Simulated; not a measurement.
# P2EuH2O6, PBE: a self-consistent calculation at fixed positions

Program: an electronic-structure code (development build), plane waves with its own PAW datasets. The cell is a known structure type with other elements put in, then strained and with its atoms displaced. It was generated, and needn't be a real material.

## Input

Lengths are in Å, energies in eV and positions fractional. Keys for the starting density, mixing and convergence are left out.

```yaml
crystal:
  lattice:
    - [5.74958, 0.032532, 0.04637]
    - [-2.846617, 4.87372, 0.031441]
    - [0.047747, 0.064951, 5.835581]
  atoms:
    - { symbol: P, position: [0.33577, 0.665185, 0.293492] }
    - { symbol: P, position: [0.670084, 0.335193, 0.698453] }
    - { symbol: Eu, position: [0.998313, 0.000244, 0.00131] }
    - { symbol: H, position: [0.338919, 0.667542, 0.552538] }
    - { symbol: H, position: [0.668169, 0.332695, 0.449228] }
    - { symbol: O, position: [0.179512, 0.82005, 0.209148] }
    - { symbol: O, position: [0.176805, 0.361049, 0.218801] }
    - { symbol: O, position: [0.643665, 0.819441, 0.213691] }
    - { symbol: O, position: [0.821479, 0.180776, 0.789698] }
    - { symbol: O, position: [0.813627, 0.632575, 0.79174] }
    - { symbol: O, position: [0.358522, 0.179963, 0.784305] }
kpoints:
  mp_grid: { grid: [4, 4, 3], shift: [0.0, 0.0, 0.0] }
magnetization:
  spin_polarized: false
scf:
  occupations: { method: fermi_dirac }
  lower_state_search: "off"
hamiltonian:
  pseudopotentials: { kind: paw }
  xc: pbe
basis:
  ecutwfc: 420
```

## Result

- Free energy: -13713.4405 eV per cell, -1246.6764 eV per atom (its zero depends on the PAW datasets)
- Energy extrapolated to zero smearing: -13713.0641 eV per cell
- Valence electrons: 65
- k-points at the start of the run: 26
- Spin: not polarised

Electrons near each atom are the smooth valence density's integral over a sphere (radii in Å: P 1.39, Eu 1.40, H 0.66, O 0.95). The spheres may overlap, only waves up to 11 Å⁻¹ are summed, and the values aren't ionic charges.

| Atom | Electrons |
|---|---|
| P 1 | 7.75 |
| P 2 | 7.72 |
| Eu 3 | 14.97 |
| H 4 | 0.68 |
| H 5 | 0.71 |
| O 6 | 5.79 |
| O 7 | 5.84 |
| O 8 | 5.82 |
| O 9 | 5.80 |
| O 10 | 5.83 |
| O 11 | 5.78 |

Long-wave Fourier components of the smooth valence density, as its integral over the cell times exp(-iG·r), in electrons:

| h k l | d, Å | Re | Im |
|---|---|---|---|
| 0 0 1 | 5.834 | 18.0 | -0.20 |
| 1 0 0 | 4.980 | 11.7 | 0.37 |
| 1 -1 0 | 4.932 | 11.6 | 0.23 |
| 0 1 0 | 4.889 | 11.2 | -0.16 |
| 1 0 1 | 3.836 | -0.15 | 0.01 |
| 0 1 1 | 3.789 | 27.0 | 0.20 |
| 1 -1 1 | 3.771 | 26.6 | -0.22 |
| 1 -1 -1 | 3.761 | -0.68 | 0.07 |
| 1 0 -1 | 3.741 | 26.6 | 0.71 |
| 0 1 -1 | 3.707 | -0.53 | 0.54 |
| 0 0 2 | 2.917 | -15.4 | 0.09 |
| 2 -1 0 | 2.874 | 4.82 | 0.56 |
| 1 1 0 | 2.849 | 4.88 | -0.43 |
| 1 -2 0 | 2.822 | 4.83 | 0.03 |

This state isn't known to be the ground state.
